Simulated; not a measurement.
# InPd2Sc, r2SCAN: a self-consistent calculation at fixed positions

Program: an electronic-structure code (development build), plane waves with its own PAW datasets. The cell is a known structure type with other elements put in, at an estimated volume. It was generated, and needn't be a real material.

## Input

Lengths are in Å, energies in eV and positions fractional. Keys for the starting density, mixing and convergence are left out.

```yaml
crystal:
  lattice:
    - [0.0, 3.272416, 3.272416]
    - [3.272416, 0.0, 3.272416]
    - [3.272416, 3.272416, 0.0]
  atoms:
    - { symbol: In, position: [0.5, 0.5, 0.5] }
    - { symbol: Pd, position: [0.25, 0.25, 0.25] }
    - { symbol: Pd, position: [0.75, 0.75, 0.75] }
    - { symbol: Sc, position: [0.0, 0.0, 0.0] }
kpoints:
  mp_grid: { grid: [5, 5, 5], shift: [0.0, 0.0, 0.0] }
magnetization:
  spin_polarized: false
scf:
  occupations: { method: methfessel_paxton, width: 0.0126 }
  lower_state_search: "off"
hamiltonian:
  pseudopotentials: { kind: paw }
  xc: r2scan
basis:
  ecutwfc: 500
```

## Result

- Free energy: -21727.4356 eV per cell, -5431.8589 eV per atom (its zero depends on the PAW datasets)
- Energy extrapolated to zero smearing: -21727.4356 eV per cell
- Valence electrons: 60
- k-points at the start of the run: 10
- Spin: not polarised

Electrons near each atom are the smooth valence density's integral over a sphere (radii in Å: In 1.40, Pd 1.40, Sc 1.40). The spheres may overlap, only waves up to 11 Å⁻¹ are summed, and the values aren't ionic charges.

| Atom | Electrons |
|---|---|
| In 1 | 11.61 |
| Pd 2 | 17.39 |
| Pd 3 | 17.39 |
| Sc 4 | 9.51 |

Long-wave Fourier components of the smooth valence density, as its integral over the cell times exp(-iG·r), in electrons:

| h k l | d, Å | Re | Im |
|---|---|---|---|
| 0 1 0 | 3.779 | -1.57 | 0.00 |
| 1 0 0 | 3.779 | -1.57 | 0.00 |
| 0 0 1 | 3.779 | -1.57 | 0.00 |
| 1 1 1 | 3.779 | -1.57 | 0.00 |
| 1 1 0 | 3.272 | -10.1 | 0.00 |
| 0 1 1 | 3.272 | -10.1 | 0.00 |
| 1 0 1 | 3.272 | -10.1 | 0.00 |
| 1 -1 0 | 2.314 | 28.6 | 0.00 |
| 0 1 -1 | 2.314 | 28.6 | 0.00 |
| 1 0 -1 | 2.314 | 28.6 | 0.00 |
| 1 2 1 | 2.314 | 28.6 | 0.00 |
| 2 1 1 | 2.314 | 28.6 | 0.00 |
| 1 1 2 | 2.314 | 28.6 | 0.00 |
| 0 2 1 | 1.973 | -0.69 | 0.00 |

This state isn't known to be the ground state.
